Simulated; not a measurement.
# OV2, r2SCAN: a self-consistent calculation at fixed positions

Program: an electronic-structure code (development build), plane waves with its own PAW datasets. The cell is a known structure type with other elements put in, then strained and with its atoms displaced. It was generated, and needn't be a real material.

## Input

Lengths are in Å, energies in eV and positions fractional. Keys for the starting density, mixing and convergence are left out.

```yaml
crystal:
  lattice:
    - [0.067202, 2.783197, 2.668624]
    - [2.822096, -0.030677, 2.766503]
    - [2.803025, 2.862005, -0.011606]
  atoms:
    - { symbol: O, position: [0.001253, 0.018995, 0.026745] }
    - { symbol: V, position: [0.192346, 0.323901, 0.246466] }
    - { symbol: V, position: [0.729952, 0.695082, 0.826666] }
kpoints:
  mp_grid: { grid: [6, 6, 6], shift: [0.0, 0.0, 0.5] }
magnetization:
  spin_polarized: false
scf:
  occupations: { method: fermi_dirac, width: 0.0345 }
  lower_state_search: "off"
hamiltonian:
  pseudopotentials: { kind: paw }
  xc: r2scan
basis:
  ecutwfc: 500
```

## Result

- Free energy: -6400.0929 eV per cell, -2133.3643 eV per atom (its zero depends on the PAW datasets)
- Energy extrapolated to zero smearing: -6400.0885 eV per cell
- Valence electrons: 32
- k-points at the start of the run: 108
- Spin: not polarised

Electrons near each atom are the smooth valence density's integral over a sphere (radii in Å: O 0.95, V 1.40). The spheres may overlap, only waves up to 11 Å⁻¹ are summed, and the values aren't ionic charges.

| Atom | Electrons |
|---|---|
| O 1 | 5.58 |
| V 2 | 12.04 |
| V 3 | 12.07 |

Long-wave Fourier components of the smooth valence density, as its integral over the cell times exp(-iG·r), in electrons:

| h k l | d, Å | Re | Im |
|---|---|---|---|
| 0 1 0 | 3.267 | -2.64 | -0.11 |
| 0 0 1 | 3.233 | 8.82 | -1.78 |
| 1 1 1 | 3.218 | 4.99 | -1.34 |
| 1 0 0 | 3.115 | 6.44 | 0.48 |
| 1 0 1 | 2.836 | -10.6 | -0.98 |
| 0 1 1 | 2.778 | -10.8 | 3.24 |
| 1 1 0 | 2.721 | -10.4 | -3.28 |
| 0 1 -1 | 2.003 | 12.0 | 1.68 |
| 1 1 2 | 2.002 | 13.4 | -4.34 |
| 1 2 1 | 1.975 | 12.9 | -2.29 |
| 1 -1 0 | 1.967 | 12.3 | 3.23 |
| 2 1 1 | 1.925 | 13.3 | 1.31 |
| 1 0 -1 | 1.913 | 12.3 | 5.35 |
| 1 0 2 | 1.723 | -3.14 | 0.38 |

This state isn't known to be the ground state.
